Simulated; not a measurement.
# PBO6Sb4Pd2, PBE: a self-consistent calculation at fixed positions

Program: an electronic-structure code (development build), plane waves with its own PAW datasets. The cell is a stack of two films. It was generated, and needn't be a real material.

## Input

Lengths are in Å, energies in eV and positions fractional. Keys for the starting density, mixing and convergence are left out.

```yaml
crystal:
  lattice:
    - [4.31698, -0.016751, -0.008741]
    - [-0.016751, 4.311612, 0.018879]
    - [-0.02609, 0.05635, 12.837581]
  atoms:
    - { symbol: P, position: [0.603619, 0.736744, 0.241288] }
    - { symbol: B, position: [0.105438, 0.718521, 0.103605] }
    - { symbol: O, position: [0.851357, 0.835768, 0.167372] }
    - { symbol: O, position: [0.967598, 0.492898, 0.030958] }
    - { symbol: O, position: [0.332439, 0.598272, 0.170484] }
    - { symbol: O, position: [0.251848, 0.966351, 0.03034] }
    - { symbol: Sb, position: [0.548592, 0.751173, 0.912889] }
    - { symbol: Sb, position: [0.075768, 0.27579, 0.919914] }
    - { symbol: Pd, position: [0.588095, 0.744461, 0.58632] }
    - { symbol: Pd, position: [0.065468, 0.272603, 0.580065] }
    - { symbol: O, position: [0.080962, 0.766486, 0.758376] }
    - { symbol: O, position: [0.580432, 0.249249, 0.411872] }
    - { symbol: Sb, position: [0.076264, 0.769781, 0.350033] }
    - { symbol: Sb, position: [0.593487, 0.273412, 0.810787] }
kpoints:
  mp_grid: { grid: [4, 4, 2], shift: [0.0, 0.5, 0.5] }
magnetization:
  spin_polarized: false
scf:
  occupations: { method: fermi_dirac, width: 0.0328 }
  lower_state_search: "off"
hamiltonian:
  pseudopotentials: { kind: paw }
  xc: pbe
basis:
  ecutwfc: 420
```

## Result

- Free energy: -44182.5377 eV per cell, -3155.8956 eV per atom (its zero depends on the PAW datasets)
- Energy extrapolated to zero smearing: -44182.5224 eV per cell
- Valence electrons: 140
- k-points at the start of the run: 16
- Spin: not polarised

Electrons near each atom are the smooth valence density's integral over a sphere (radii in Å: P 1.39, B 1.15, O 0.95, Sb 1.40, Pd 1.40). The spheres may overlap, only waves up to 11 Å⁻¹ are summed, and the values aren't ionic charges.

| Atom | Electrons |
|---|---|
| P 1 | 7.09 |
| B 2 | 5.02 |
| O 3 | 6.08 |
| O 4 | 5.98 |
| O 5 | 6.03 |
| O 6 | 5.79 |
| Sb 7 | 13.41 |
| Sb 8 | 13.94 |
| Pd 9 | 16.82 |
| Pd 10 | 16.81 |
| O 11 | 5.32 |
| O 12 | 5.24 |
| Sb 13 | 12.83 |
| Sb 14 | 13.48 |

Long-wave Fourier components of the smooth valence density, as its integral over the cell times exp(-iG·r), in electrons:

| h k l | d, Å | Re | Im |
|---|---|---|---|
| 0 0 1 | 12.837 | 6.51 | 17.6 |
| 0 0 2 | 6.419 | 14.0 | 4.94 |
| 1 0 0 | 4.317 | 5.34 | -2.69 |
| 0 1 0 | 4.311 | -6.24 | 13.2 |
| 0 0 3 | 4.279 | -2.88 | 28.2 |
| 0 1 1 | 4.098 | 18.2 | -1.94 |
| 1 0 -1 | 4.097 | 6.07 | 5.05 |
| 1 0 1 | 4.087 | -6.56 | -14.9 |
| 0 1 -1 | 4.076 | -21.7 | 2.51 |
| 0 1 2 | 3.594 | 8.26 | -6.76 |
| 1 0 -2 | 3.589 | 6.02 | 0.69 |
| 1 0 2 | 3.575 | 4.06 | -10.1 |
| 0 1 -2 | 3.564 | -10.2 | -11.7 |
| 0 0 4 | 3.209 | -23.9 | -16.1 |

This state isn't known to be the ground state.
